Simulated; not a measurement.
# Y2C2Ta2Ni, a composed functional: a self-consistent calculation at fixed positions

Program: an electronic-structure code (development build), plane waves with its own PAW datasets. The cell is a crystal's, with a point defect. It was generated, and needn't be a real material.

## Input

Lengths are in Å, energies in eV and positions fractional. Keys for the starting density, mixing and convergence are left out.

```yaml
crystal:
  lattice:
    - [0.040888, 3.398929, -0.029223]
    - [3.308626, -1.661527, -0.024959]
    - [0.617073, 0.084322, -9.900928]
  atoms:
    - { symbol: "Y", position: [0.14483, 0.289632, 0.867666] }
    - { symbol: "Y", position: [0.843865, 0.700702, 0.135947] }
    - { symbol: C, position: [0.42051, 0.848899, 0.968134] }
    - { symbol: C, position: [0.57324, 0.159825, 0.033179] }
    - { symbol: Ta, position: [0.169291, 0.334518, 0.33017] }
    - { symbol: Ta, position: [0.831951, 0.66293, 0.670573] }
    - { symbol: Ni, position: [0.485283, 0.979622, 0.551639] }
kpoints:
  mp_grid: { grid: [6, 5, 2], shift: [0.5, 0.0, 0.5] }
magnetization:
  spin_polarized: false
scf:
  occupations: { method: fermi_dirac }
  lower_state_search: "off"
hamiltonian:
  pseudopotentials: { kind: paw }
  xc: { exchange: { slater: 0.57, b88: 0.43 }, correlation: pbesol }
total_charge: -1
basis:
  ecutwfc: 420
```

## Result

- Free energy: -33361.4206 eV per cell, -4765.9172 eV per atom (its zero depends on the PAW datasets)
- Energy extrapolated to zero smearing: -33361.3014 eV per cell
- Valence electrons: 75
- k-points at the start of the run: 30
- Spin: not polarised

Electrons near each atom are the smooth valence density's integral over a sphere (radii in Å: Y 1.40, C 1.06, Ta 1.40, Ni 1.38). The spheres may overlap, only waves up to 11 Å⁻¹ are summed, and the values aren't ionic charges.

| Atom | Electrons |
|---|---|
| Y 1 | 9.64 |
| Y 2 | 9.65 |
| C 3 | 4.56 |
| C 4 | 4.58 |
| Ta 5 | 11.07 |
| Ta 6 | 11.52 |
| Ni 7 | 18.05 |

Long-wave Fourier components of the smooth valence density, as its integral over the cell times exp(-iG·r), in electrons:

| h k l | d, Å | Re | Im |
|---|---|---|---|
| 0 0 1 | 9.892 | -7.24 | 5.41 |
| 0 0 2 | 4.946 | 6.41 | -9.72 |
| 0 1 0 | 3.320 | 6.09 | 1.70 |
| 0 0 3 | 3.297 | 1.10 | 12.0 |
| 0 1 1 | 3.220 | -13.0 | 2.73 |
| 0 1 -1 | 3.079 | -5.41 | -6.45 |
| 1 0 0 | 3.053 | -5.12 | -1.07 |
| 1 -1 0 | 2.998 | -4.75 | 0.15 |
| 1 0 1 | 2.957 | 7.15 | -2.85 |
| 1 -1 -1 | 2.884 | 7.05 | 3.93 |
| 1 0 -1 | 2.878 | 12.1 | 5.15 |
| 0 1 2 | 2.856 | 34.3 | -6.55 |
| 1 -1 1 | 2.854 | 12.6 | -4.91 |
| 0 1 -2 | 2.667 | -0.89 | 8.36 |

This state isn't known to be the ground state.
